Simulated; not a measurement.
# W2, PBE: a self-consistent calculation at fixed positions

Program: an electronic-structure code (development build), plane waves with its own PAW datasets. The cell is strained, with displaced atoms. It was generated, and needn't be a real material.

## Input

Lengths are in Å, energies in eV and positions fractional. Keys for the starting density, mixing and convergence are left out.

```yaml
crystal:
  lattice:
    - [0.050377, 3.332899, 3.287557]
    - [1.587495, -1.603629, 1.606146]
    - [1.688762, 1.679451, -1.631591]
  atoms:
    - { symbol: W, position: [0.008331, 0.995014, 0.009256] }
    - { symbol: W, position: [0.480221, 0.440891, 0.53555] }
kpoints:
  mp_grid: { grid: [4, 7, 7], shift: [0.0, 0.5, 0.5] }
magnetization:
  spin_polarized: false
scf:
  occupations: { method: fermi_dirac }
  lower_state_search: "off"
hamiltonian:
  pseudopotentials: { kind: paw }
  xc: pbe
basis:
  ecutwfc: 420
```

## Result

- Free energy: -20769.2347 eV per cell, -10384.6174 eV per atom (its zero depends on the PAW datasets)
- Energy extrapolated to zero smearing: -20769.2169 eV per cell
- Valence electrons: 28
- k-points at the start of the run: 99
- Spin: not polarised

Electrons near each atom are the smooth valence density's integral over a sphere (radii in Å: W 1.40). The spheres may overlap, only waves up to 11 Å⁻¹ are summed, and the values aren't ionic charges.

| Atom | Electrons |
|---|---|
| W 1 | 12.41 |
| W 2 | 12.41 |

Long-wave Fourier components of the smooth valence density, as its integral over the cell times exp(-iG·r), in electrons:

| h k l | d, Å | Re | Im |
|---|---|---|---|
| 1 0 0 | 4.680 | 0.07 | -1.87 |
| 0 0 1 | 2.725 | 0.15 | 1.06 |
| 0 1 0 | 2.615 | 0.41 | -2.03 |
| 1 0 1 | 2.381 | 10.5 | -1.11 |
| 2 0 0 | 2.340 | 10.1 | 0.73 |
| 1 0 -1 | 2.329 | 9.89 | 1.77 |
| 0 1 -1 | 2.304 | 9.10 | 3.24 |
| 1 1 0 | 2.292 | 9.30 | 2.25 |
| 1 -1 0 | 2.274 | 9.59 | -1.60 |
| 1 -1 1 | 2.078 | 0.39 | 1.25 |
| 1 1 -1 | 2.056 | 1.01 | -2.55 |
| 2 0 1 | 1.798 | -0.04 | -0.57 |
| 2 0 -1 | 1.754 | 0.31 | -1.45 |
| 2 1 0 | 1.752 | 0.52 | -1.87 |

This state isn't known to be the ground state.
